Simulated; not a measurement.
# BaF6Cr, revPBE: a self-consistent calculation at fixed positions

Program: an electronic-structure code (development build), plane waves with its own PAW datasets. The cell is strained, with displaced atoms. It was generated, and needn't be a real material.

## Input

Lengths are in Å, energies in eV and positions fractional. Keys for the starting density, mixing and convergence are left out.

```yaml
crystal:
  lattice:
    - [3.569706, 2.225278, 2.429699]
    - [-3.616662, 2.159489, 2.560518]
    - [-0.080453, -4.301433, 2.421009]
  atoms:
    - { symbol: Ba, position: [0.496437, 0.498626, 0.494463] }
    - { symbol: F, position: [0.248526, 0.902027, 0.259573] }
    - { symbol: F, position: [0.273035, 0.2534, 0.905993] }
    - { symbol: F, position: [0.909135, 0.262012, 0.264524] }
    - { symbol: F, position: [0.731913, 0.102478, 0.731774] }
    - { symbol: F, position: [0.093423, 0.738505, 0.739057] }
    - { symbol: F, position: [0.753375, 0.743188, 0.102787] }
    - { symbol: Cr, position: [0.00941, 0.996458, 0.999585] }
kpoints:
  mp_grid: { grid: [4, 4, 4], shift: [0.0, 0.5, 0.5] }
magnetization:
  spin_polarized: false
scf:
  occupations: { method: gaussian, width: 0.1269 }
  lower_state_search: "off"
hamiltonian:
  pseudopotentials: { kind: paw }
  xc: revpbe
basis:
  ecutwfc: 420
```

## Result

- Free energy: -14203.2205 eV per cell, -1775.4026 eV per atom (its zero depends on the PAW datasets)
- Energy extrapolated to zero smearing: -14203.1375 eV per cell
- Valence electrons: 66
- k-points at the start of the run: 32
- Spin: not polarised

Electrons near each atom are the smooth valence density's integral over a sphere (radii in Å: Ba 1.40, F 0.96, Cr 1.40). The spheres may overlap, only waves up to 11 Å⁻¹ are summed, and the values aren't ionic charges.

| Atom | Electrons |
|---|---|
| Ba 1 | 7.31 |
| F 2 | 6.77 |
| F 3 | 6.70 |
| F 4 | 6.71 |
| F 5 | 6.72 |
| F 6 | 6.73 |
| F 7 | 6.71 |
| Cr 8 | 15.20 |

Long-wave Fourier components of the smooth valence density, as its integral over the cell times exp(-iG·r), in electrons:

| h k l | d, Å | Re | Im |
|---|---|---|---|
| 0 1 0 | 4.872 | 14.3 | 0.00 |
| 0 0 1 | 4.827 | 13.6 | -0.47 |
| 1 0 0 | 4.767 | 14.5 | -0.81 |
| 1 0 -1 | 3.738 | 12.0 | 0.13 |
| 0 1 -1 | 3.677 | 11.7 | 0.21 |
| 1 -1 0 | 3.591 | 11.7 | -2.34 |
| 1 1 0 | 3.249 | 13.9 | 0.85 |
| 0 1 1 | 3.225 | 14.3 | 0.55 |
| 1 0 1 | 3.127 | 13.3 | -2.08 |
| 1 1 -1 | 2.998 | 15.1 | 0.20 |
| 1 -1 -1 | 2.934 | 15.1 | -0.87 |
| 1 -1 1 | 2.831 | 15.8 | -2.90 |
| 1 1 1 | 2.469 | -20.0 | -0.04 |
| 0 2 0 | 2.436 | -6.09 | 0.14 |

This state isn't known to be the ground state.
